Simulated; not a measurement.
# S4Li2Cu2, PBE: a self-consistent calculation at fixed positions

Program: an electronic-structure code (development build), plane waves with its own PAW datasets. The cell is a known structure type with other elements put in, then strained and with its atoms displaced. It was generated, and needn't be a real material.

## Input

Lengths are in Å, energies in eV and positions fractional. Keys for the starting density, mixing and convergence are left out.

```yaml
crystal:
  lattice:
    - [1.614945, 2.77445, 0.004008]
    - [-1.609755, 2.771454, -0.004789]
    - [0.034068, -0.001747, 12.29946]
  atoms:
    - { symbol: S, position: [0.304909, 0.334912, 0.135048] }
    - { symbol: S, position: [0.660809, 0.668785, 0.638211] }
    - { symbol: S, position: [0.360048, 0.272151, 0.385337] }
    - { symbol: S, position: [0.665191, 0.668245, 0.868645] }
    - { symbol: Li, position: [0.982657, 0.013203, 0.991713] }
    - { symbol: Li, position: [0.999755, 0.019414, 0.495273] }
    - { symbol: Cu, position: [0.010423, 0.98771, 0.241125] }
    - { symbol: Cu, position: [0.959277, 0.001309, 0.753958] }
kpoints:
  mp_grid: { grid: [6, 6, 2], shift: [0.0, 0.0, 0.0] }
magnetization:
  spin_polarized: true
  magnetic_field: -49.45
scf:
  occupations: { method: cold, width: 0.2166 }
hamiltonian:
  pseudopotentials: { kind: paw }
  xc: pbe
basis:
  ecutwfc: 420
```

## Result

- Free energy: -17269.5473 eV per cell, -2158.6934 eV per atom (its zero depends on the PAW datasets)
- Energy extrapolated to zero smearing: -17269.5391 eV per cell
- Valence electrons: 68
- k-points at the start of the run: 40
- Spin: collinear, with every site's spin moment under 0.01 μB

Electrons near each atom are the smooth valence density's integral over a sphere (radii in Å: S 1.32, Li 1.40, Cu 1.40). The spheres may overlap, only waves up to 11 Å⁻¹ are summed, and the values aren't ionic charges.

| Atom | Electrons |
|---|---|
| S 1 | 5.42 |
| S 2 | 5.35 |
| S 3 | 5.30 |
| S 4 | 5.42 |
| Li 5 | 3.08 |
| Li 6 | 3.32 |
| Cu 7 | 18.85 |
| Cu 8 | 19.05 |

Long-wave Fourier components of the smooth valence density, as its integral over the cell times exp(-iG·r), in electrons:

| h k l | d, Å | Re | Im |
|---|---|---|---|
| 0 0 1 | 12.299 | 1.15 | 0.58 |
| 0 0 2 | 6.150 | -31.2 | -0.58 |
| 0 0 3 | 4.100 | -4.73 | -1.07 |
| 0 0 4 | 3.075 | 22.0 | 4.34 |
| 1 0 0 | 2.790 | 26.5 | 2.80 |
| 0 1 0 | 2.785 | 27.8 | 0.30 |
| 1 1 0 | 2.773 | 25.9 | 2.91 |
| 1 0 1 | 2.724 | -8.18 | -0.38 |
| 0 1 -1 | 2.720 | 5.02 | 1.05 |
| 1 0 -1 | 2.718 | 11.5 | 0.82 |
| 0 1 1 | 2.714 | -3.89 | 0.12 |
| 1 1 -1 | 2.705 | -0.59 | 0.17 |
| 1 1 1 | 2.705 | 3.04 | 0.26 |
| 1 0 2 | 2.545 | -23.2 | -3.76 |

This state isn't known to be the ground state.
